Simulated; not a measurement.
# Ga8Se8, PBE: a self-consistent calculation at fixed positions

Program: an electronic-structure code (development build), plane waves with its own PAW datasets. The cell is a slab in vacuum. It was generated, and needn't be a real material.

## Input

Lengths are in Å, energies in eV and positions fractional. Keys for the starting density, mixing and convergence are left out.

```yaml
crystal:
  lattice:
    - [3.751833, 0.0, 0.0]
    - [-1.983665, 3.182731, 0.0]
    - [0.0, 0.0, 45.798031]
  atoms:
    - { symbol: Ga, position: [0.419904, 0.815893, 0.193101] }
    - { symbol: Ga, position: [0.482426, 0.002261, 0.552838] }
    - { symbol: Ga, position: [0.66301, 0.312855, 0.015751] }
    - { symbol: Ga, position: [0.769423, 0.57956, 0.374232] }
    - { symbol: Ga, position: [0.355879, 0.687331, 0.085923] }
    - { symbol: Ga, position: [0.490586, 0.959088, 0.44465] }
    - { symbol: Ga, position: [0.747903, 0.475677, 0.267916] }
    - { symbol: Ga, position: [0.879621, 0.735329, 0.623204] }
    - { symbol: Se, position: [0.436266, 0.857034, 0.29295] }
    - { symbol: Se, position: [0.524317, 0.099341, 0.654239] }
    - { symbol: Se, position: [0.679568, 0.382834, 0.112886] }
    - { symbol: Se, position: [0.816715, 0.644885, 0.472496] }
    - { symbol: Se, position: [0.430881, 0.883065, 0.347063] }
    - { symbol: Se, position: [0.524578, 0.103411, 0.704722] }
    - { symbol: Se, position: [0.727121, 0.441779, 0.167191] }
    - { symbol: Se, position: [0.829915, 0.683254, 0.528355] }
kpoints:
  mp_grid: { grid: [6, 6, 1], shift: [0.0, 0.0, 0.0] }
magnetization:
  spin_polarized: false
scf:
  occupations: { method: fermi_dirac }
  lower_state_search: "off"
hamiltonian:
  pseudopotentials: { kind: paw }
  xc: pbe
basis:
  ecutwfc: 420
```

## Result

- Free energy: -74015.6114 eV per cell, -4625.9757 eV per atom (its zero depends on the PAW datasets)
- Energy extrapolated to zero smearing: -74015.5235 eV per cell
- Valence electrons: 232
- k-points at the start of the run: 20
- Spin: not polarised

Electrons near each atom are the smooth valence density's integral over a sphere (radii in Å: Ga 1.40, Se 1.40). The spheres may overlap, only waves up to 11 Å⁻¹ are summed, and the values aren't ionic charges.

| Atom | Electrons |
|---|---|
| Ga 1 | 12.05 |
| Ga 2 | 12.07 |
| Ga 3 | 11.48 |
| Ga 4 | 11.98 |
| Ga 5 | 12.00 |
| Ga 6 | 11.95 |
| Ga 7 | 12.09 |
| Ga 8 | 11.87 |
| Se 9 | 15.25 |
| Se 10 | 15.13 |
| Se 11 | 15.18 |
| Se 12 | 15.13 |
| Se 13 | 15.18 |
| Se 14 | 14.79 |
| Se 15 | 15.21 |
| Se 16 | 15.19 |

Long-wave Fourier components of the smooth valence density, as its integral over the cell times exp(-iG·r), in electrons:

| h k l | d, Å | Re | Im |
|---|---|---|---|
| 0 0 1 | 45.798 | -54.0 | -57.5 |
| 0 0 2 | 22.899 | 2.65 | -49.0 |
| 0 0 3 | 15.266 | 11.6 | -11.1 |
| 0 0 4 | 11.450 | -10.3 | 0.46 |
| 0 0 5 | 9.160 | -32.9 | 0.13 |
| 0 0 6 | 7.633 | 35.7 | 3.48 |
| 0 0 7 | 6.543 | 3.76 | 1.98 |
| 0 0 8 | 5.725 | -2.64 | -8.23 |
| 0 0 9 | 5.089 | 8.19 | 4.97 |
| 0 0 10 | 4.580 | -5.23 | 17.1 |
| 0 0 11 | 4.163 | 91.8 | -9.27 |
| 0 0 12 | 3.817 | -38.7 | -46.2 |
| 0 0 13 | 3.523 | 6.68 | -25.6 |
| 1 -1 0 | 3.280 | -63.1 | -61.7 |

This state isn't known to be the ground state.
